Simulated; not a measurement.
# Sn2Yb2, r2SCAN: a self-consistent calculation at fixed positions

Program: an electronic-structure code (development build), plane waves with its own PAW datasets. The cell matches entry 1541076 of the Crystallography Open Database, at 1.008 times its volume per atom.

## Input

Lengths are in Å, energies in eV and positions fractional. Keys for the starting density, mixing and convergence are left out.

```yaml
crystal:
  lattice:
    - [4.973724, 0.0, 0.0]
    - [0.0, 4.973724, 0.0]
    - [0.0, 0.0, 4.412175]
  atoms:
    - { symbol: Sn, position: [0.0, 0.0, 0.0] }
    - { symbol: Sn, position: [0.5, 0.5, 0.0] }
    - { symbol: Yb, position: [0.0, 0.5, 0.5] }
    - { symbol: Yb, position: [0.5, 0.0, 0.5] }
kpoints:
  mp_grid: { grid: [4, 4, 4], shift: [0.5, 0.5, 0.0] }
magnetization:
  spin_polarized: false
scf:
  occupations: { method: gaussian, width: 0.2265 }
  lower_state_search: standard
hamiltonian:
  pseudopotentials: { kind: paw }
  xc: r2scan
basis:
  ecutwfc: 500
```

## Result

- Free energy: -39691.7873 eV per cell, -9922.9468 eV per atom (its zero depends on the PAW datasets)
- Energy extrapolated to zero smearing: -39691.7375 eV per cell
- Valence electrons: 76
- k-points at the start of the run: 9
- Spin: not polarised

Electrons near each atom are the smooth valence density's integral over a sphere (radii in Å: Sn 1.40, Yb 1.40). The spheres may overlap, only waves up to 11 Å⁻¹ are summed, and the values aren't ionic charges.

| Atom | Electrons |
|---|---|
| Sn 1 | 12.28 |
| Sn 2 | 12.28 |
| Yb 3 | 22.03 |
| Yb 4 | 22.03 |

Long-wave Fourier components of the smooth valence density, as its integral over the cell times exp(-iG·r), in electrons:

| h k l | d, Å | Re | Im |
|---|---|---|---|
| 0 0 1 | 4.412 | -18.0 | 0.00 |
| 1 1 0 | 3.517 | -17.1 | 0.00 |
| 1 -1 0 | 3.517 | -17.1 | 0.00 |
| 1 1 1 | 2.750 | 46.1 | 0.00 |
| 1 1 -1 | 2.750 | 46.1 | 0.00 |
| 1 -1 1 | 2.750 | 46.1 | 0.00 |
| 1 -1 -1 | 2.750 | 46.1 | 0.00 |
| 0 2 0 | 2.487 | 42.7 | 0.00 |
| 2 0 0 | 2.487 | 42.7 | 0.00 |
| 0 0 2 | 2.206 | 37.8 | 0.00 |
| 0 2 1 | 2.166 | -14.6 | 0.00 |
| 0 2 -1 | 2.166 | -14.6 | 0.00 |
| 2 0 1 | 2.166 | -14.6 | 0.00 |
| 2 0 -1 | 2.166 | -14.6 | 0.00 |

This state isn't known to be the ground state.
